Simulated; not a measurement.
# NCH, a composed functional: a self-consistent calculation at fixed positions

Program: an electronic-structure code (development build), plane waves with its own PAW datasets. The system is an isolated atom, molecule or cluster in a periodic box.

## Input

Lengths are in Å, energies in eV and positions fractional. Keys for the starting density, mixing and convergence are left out.

```yaml
crystal:
  lattice:
    - [11.181197, 0.0, 0.0]
    - [0.0, 12.6996, 0.0]
    - [0.0, 0.0, 11.926396]
  atoms:
    - { symbol: "N", position: [0.484483849, 0.573442542, 0.54578825] }
    - { symbol: C, position: [0.502836732, 0.492127622, 0.498444018] }
    - { symbol: H, position: [0.515516151, 0.426557458, 0.45421175] }
kpoints:
  mp_grid: { grid: [1, 1, 1], shift: [0, 0, 0] }
magnetization:
  spin_polarized: false
scf:
  occupations: { method: fermi_dirac }
hamiltonian:
  pseudopotentials: { kind: paw }
  xc:
    exchange: pbe
    correlation: pbe
    exx: { coeff: 0.116, omega: 0.118 }
basis:
  ecutwfc: 420
```

## Result

- Free energy: -649.2278 eV per cell, -216.4093 eV per atom (its zero depends on the PAW datasets)
- Valence electrons: 10
- k-points at the start of the run: 1
- Spin: not polarised

Electrons near each atom are the smooth valence density's integral over a sphere (radii in Å: N 1.02, C 1.06, H 0.66). The spheres may overlap, only waves up to 11 Å⁻¹ are summed, and the values aren't ionic charges.

| Atom | Electrons |
|---|---|
| N 1 | 5.12 |
| C 2 | 4.73 |
| H 3 | 0.95 |

Long-wave Fourier components of the smooth valence density, as its integral over the cell times exp(-iG·r), in electrons:

| h k l | d, Å | Re | Im |
|---|---|---|---|
| 0 1 0 | 12.700 | -9.08 | 1.77 |
| 0 0 1 | 11.926 | -9.43 | 1.21 |
| 1 0 0 | 11.181 | -9.60 | -0.36 |
| 0 1 1 | 8.694 | 7.85 | -2.67 |
| 0 1 -1 | 8.694 | 9.30 | -0.59 |
| 1 1 0 | 8.392 | 8.97 | -1.39 |
| 1 -1 0 | 8.392 | 8.47 | 2.00 |
| 1 0 1 | 8.157 | 9.21 | -0.83 |
| 1 0 -1 | 8.157 | 8.90 | 1.49 |
| 1 1 1 | 6.863 | -7.91 | 2.34 |
| 1 1 -1 | 6.863 | -9.04 | 0.24 |
| 1 -1 1 | 6.863 | -8.84 | -0.90 |
| 1 -1 -1 | 6.863 | -7.17 | -2.79 |
| 0 2 0 | 6.350 | 6.71 | -2.85 |

This state isn't known to be the ground state.
